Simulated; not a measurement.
# Cd4Ge6Cs2, a composed functional: a self-consistent calculation at fixed positions

Program: an electronic-structure code (development build), plane waves with its own PAW datasets. The cell is a known structure type with other elements put in, then strained and with its atoms displaced. It was generated, and needn't be a real material.

## Input

Lengths are in Å, energies in eV and positions fractional. Keys for the starting density, mixing and convergence are left out.

```yaml
crystal:
  lattice:
    - [3.990782, 4.707958, 0.12757]
    - [4.062123, -4.77096, 0.063671]
    - [1.077958, -0.06048, -7.652703]
  atoms:
    - { symbol: Cd, position: [0.142297, 0.848365, 0.002755] }
    - { symbol: Cd, position: [0.844881, 0.138925, 0.500176] }
    - { symbol: Cd, position: [0.64209, 0.357168, 0.93861] }
    - { symbol: Cd, position: [0.353794, 0.62354, 0.432658] }
    - { symbol: Ge, position: [0.191659, 0.097867, 0.676301] }
    - { symbol: Ge, position: [0.105723, 0.19983, 0.166485] }
    - { symbol: Ge, position: [0.004977, 0.441876, 0.959322] }
    - { symbol: Ge, position: [0.447293, 0.036935, 0.467633] }
    - { symbol: Ge, position: [0.426423, 0.320348, 0.258405] }
    - { symbol: Ge, position: [0.351478, 0.422496, 0.749212] }
    - { symbol: Cs, position: [0.618378, 0.889836, 0.933788] }
    - { symbol: Cs, position: [0.855847, 0.617845, 0.447634] }
kpoints:
  mp_grid: { grid: [3, 3, 3], shift: [0.0, 0.0, 0.5] }
magnetization:
  spin_polarized: false
scf:
  occupations: { method: fermi_dirac }
  lower_state_search: "off"
hamiltonian:
  pseudopotentials: { kind: paw }
  xc: { exchange: r2scan, correlation: pbesol }
basis:
  ecutwfc: 500
```

## Result

- Free energy: -70345.0390 eV per cell, -5862.0866 eV per atom (its zero depends on the PAW datasets)
- Energy extrapolated to zero smearing: -70344.9799 eV per cell
- Valence electrons: 182
- k-points at the start of the run: 14
- Spin: not polarised

Electrons near each atom are the smooth valence density's integral over a sphere (radii in Å: Cd 1.40, Ge 1.40, Cs 1.40). The spheres may overlap, only waves up to 11 Å⁻¹ are summed, and the values aren't ionic charges.

| Atom | Electrons |
|---|---|
| Cd 1 | 18.84 |
| Cd 2 | 18.88 |
| Cd 3 | 19.13 |
| Cd 4 | 18.95 |
| Ge 5 | 13.24 |
| Ge 6 | 13.26 |
| Ge 7 | 13.37 |
| Ge 8 | 13.35 |
| Ge 9 | 13.39 |
| Ge 10 | 13.23 |
| Cs 11 | 6.76 |
| Cs 12 | 6.74 |

Long-wave Fourier components of the smooth valence density, as its integral over the cell times exp(-iG·r), in electrons:

| h k l | d, Å | Re | Im |
|---|---|---|---|
| 0 0 1 | 7.676 | -0.16 | 0.72 |
| 0 1 0 | 6.154 | -3.69 | -36.0 |
| 1 0 0 | 6.073 | -5.27 | -29.6 |
| 0 1 1 | 5.049 | -14.9 | -1.25 |
| 1 0 1 | 4.957 | 16.1 | 3.47 |
| 1 -1 0 | 4.739 | 3.56 | -3.71 |
| 1 0 -1 | 4.590 | 23.1 | -0.27 |
| 0 1 -1 | 4.587 | -17.9 | 1.21 |
| 1 -1 -1 | 4.057 | -8.54 | -34.3 |
| 1 -1 1 | 4.007 | 2.47 | -34.0 |
| 1 1 0 | 4.000 | 26.9 | 0.40 |
| 0 0 2 | 3.838 | 44.1 | 20.1 |
| 1 1 1 | 3.729 | 2.43 | -3.91 |
| 0 1 2 | 3.410 | -0.36 | -4.47 |

This state isn't known to be the ground state.
